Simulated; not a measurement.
# SnAsLi, PBE: a self-consistent calculation at fixed positions

Program: an electronic-structure code (development build), plane waves with its own PAW datasets. The cell is a known structure type with other elements put in, at an estimated volume, with no exact symmetry. It was generated, and needn't be a real material.

## Input

Lengths are in Å, energies in eV and positions fractional. Keys for the starting density, mixing and convergence are left out.

```yaml
crystal:
  lattice:
    - [0.00667809, 3.14879151, 3.20172582]
    - [3.17712907, 0.01231197, 3.19609194]
    - [3.17739692, 3.14342648, 0.01204412]
  atoms:
    - { symbol: Sn, position: [0.935418, 0.957896, 0.078744] }
    - { symbol: As, position: [0.784383, 0.764271, 0.736706] }
    - { symbol: Li, position: [0.423871, 0.432699, 0.619242] }
kpoints:
  mp_grid: { grid: [5, 5, 5], shift: [0.5, 0.5, 0.5] }
magnetization:
  spin_polarized: false
scf:
  occupations: { method: fermi_dirac }
  lower_state_search: "off"
hamiltonian:
  pseudopotentials: { kind: paw }
  xc: pbe
basis:
  ecutwfc: 420
```

## Result

- Free energy: -11084.7473 eV per cell, -3694.9158 eV per atom (its zero depends on the PAW datasets)
- Energy extrapolated to zero smearing: -11084.7341 eV per cell
- Valence electrons: 32
- k-points at the start of the run: 63
- Spin: not polarised

Electrons near each atom are the smooth valence density's integral over a sphere (radii in Å: Sn 1.40, As 1.40, Li 1.40). The spheres may overlap, only waves up to 11 Å⁻¹ are summed, and the values aren't ionic charges.

| Atom | Electrons |
|---|---|
| Sn 1 | 12.36 |
| As 2 | 14.27 |
| Li 3 | 2.84 |

Long-wave Fourier components of the smooth valence density, as its integral over the cell times exp(-iG·r), in electrons:

| h k l | d, Å | Re | Im |
|---|---|---|---|
| 1 1 1 | 3.671 | 4.78 | -9.71 |
| 1 0 0 | 3.661 | 9.33 | 13.8 |
| 0 0 1 | 3.652 | 5.85 | 8.23 |
| 0 1 0 | 3.652 | 8.29 | 12.9 |
| 1 1 0 | 3.193 | -2.11 | 9.98 |
| 0 1 1 | 3.174 | -0.38 | -2.48 |
| 1 0 1 | 3.140 | -0.09 | 0.13 |
| 1 2 1 | 2.253 | 14.5 | 0.98 |
| 1 0 -1 | 2.249 | 11.9 | 3.87 |
| 2 1 1 | 2.245 | 13.6 | 0.86 |
| 1 1 2 | 2.235 | 14.9 | -3.88 |
| 0 1 -1 | 2.232 | 12.8 | 4.21 |
| 1 -1 0 | 2.230 | 15.3 | -0.06 |
| 2 2 1 | 1.926 | 6.10 | 8.34 |

This state isn't known to be the ground state.
